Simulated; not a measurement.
# F6Mo2, PBE with spin-orbit coupling: a self-consistent calculation at fixed positions

Program: an electronic-structure code (development build), plane waves with its own PAW datasets. The cell matches entry 4124659 of the Crystallography Open Database, at 1.007 times its volume per atom.

## Input

Lengths are in Å, energies in eV and positions fractional. Keys for the starting density, mixing and convergence are left out.

```yaml
crystal:
  lattice:
    - [2.399173, -4.636402, 0.0]
    - [2.399173, -1.697455, -4.314497]
    - [5.679502, 0.0, 0.0]
  atoms:
    - { symbol: F, position: [0.38, 0.75, 0.75] }
    - { symbol: F, position: [0.12, 0.38, 0.75] }
    - { symbol: F, position: [0.75, 0.12, 0.75] }
    - { symbol: F, position: [0.62, 0.25, 0.25] }
    - { symbol: F, position: [0.88, 0.62, 0.25] }
    - { symbol: F, position: [0.25, 0.88, 0.25] }
    - { symbol: Mo, position: [0.0, 0.0, 0.0], spin: 2, spin_axis: [1.0, 0.0, 0.0] }
    - { symbol: Mo, position: [0.5, 0.5, 0.5], spin: -2, spin_axis: [1.0, 0.0, 0.0] }
kpoints:
  mp_grid: { grid: [4, 4, 4], shift: [0.0, 0.0, 0.0] }
magnetization:
  noncollinear: true
  spin_orbit: true
scf:
  occupations: { method: cold, width: 0.0346 }
hamiltonian:
  pseudopotentials: { kind: paw_fr }
  xc: pbe
basis:
  ecutwfc: 420
```

## Result

- Free energy: -14765.6996 eV per cell, -1845.7124 eV per atom (its zero depends on the PAW datasets)
- Energy extrapolated to zero smearing: -14765.6996 eV per cell
- Valence electrons: 70
- k-points at the start of the run: 24
- Spin: spinor wavefunctions
- Total spin moment of the cell: about (0.0, -0.2, 0.2) μB

Electrons near each atom are the smooth valence density's integral over a sphere (radii in Å: F 0.96, Mo 1.40). The spheres may overlap, only waves up to 11 Å⁻¹ are summed, and the values aren't ionic charges. The spin moments are the program's own, under a smooth weight round each atom that overlaps its neighbours', so an atom can show some of a neighbour's spin and they needn't add up to the total.

| Atom | Electrons | Spin moment (x, y, z), μB |
|---|---|---|
| F 1 | 6.75 | 0.00, -0.01, 0.01 |
| F 2 | 6.75 | 0.00, -0.01, 0.01 |
| F 3 | 6.75 | 0.00, -0.01, 0.01 |
| F 4 | 6.75 | 0.00, -0.01, 0.01 |
| F 5 | 6.75 | 0.00, -0.01, 0.01 |
| F 6 | 6.75 | 0.00, -0.01, 0.01 |
| Mo 7 | 12.76 | 1.01, -1.41, -0.84 |
| Mo 8 | 12.76 | -1.01, 1.30, 1.01 |

Long-wave Fourier components of the smooth valence density, as its integral over the cell times exp(-iG·r), in electrons:

| h k l | d, Å | Re | Im |
|---|---|---|---|
| 1 1 0 | 3.832 | 23.0 | 0.00 |
| 0 1 1 | 3.832 | 23.0 | 0.00 |
| 1 0 1 | 3.832 | 23.0 | 0.00 |
| 1 0 -1 | 2.821 | 10.5 | 0.00 |
| 0 1 -1 | 2.821 | 10.5 | 0.00 |
| 1 1 2 | 2.821 | 10.5 | 0.00 |
| 1 -1 0 | 2.610 | -1.15 | 0.00 |
| 1 2 1 | 2.610 | -1.15 | 0.00 |
| 2 1 1 | 2.610 | -1.15 | 0.00 |
| 0 0 2 | 2.407 | -16.4 | 0.00 |
| 1 -1 1 | 2.295 | -22.3 | 0.00 |
| 1 -1 -1 | 2.295 | 22.3 | 0.00 |
| 1 2 0 | 2.295 | 22.3 | 0.00 |
| 2 1 0 | 2.295 | -22.3 | 0.00 |

This state isn't known to be the ground state.
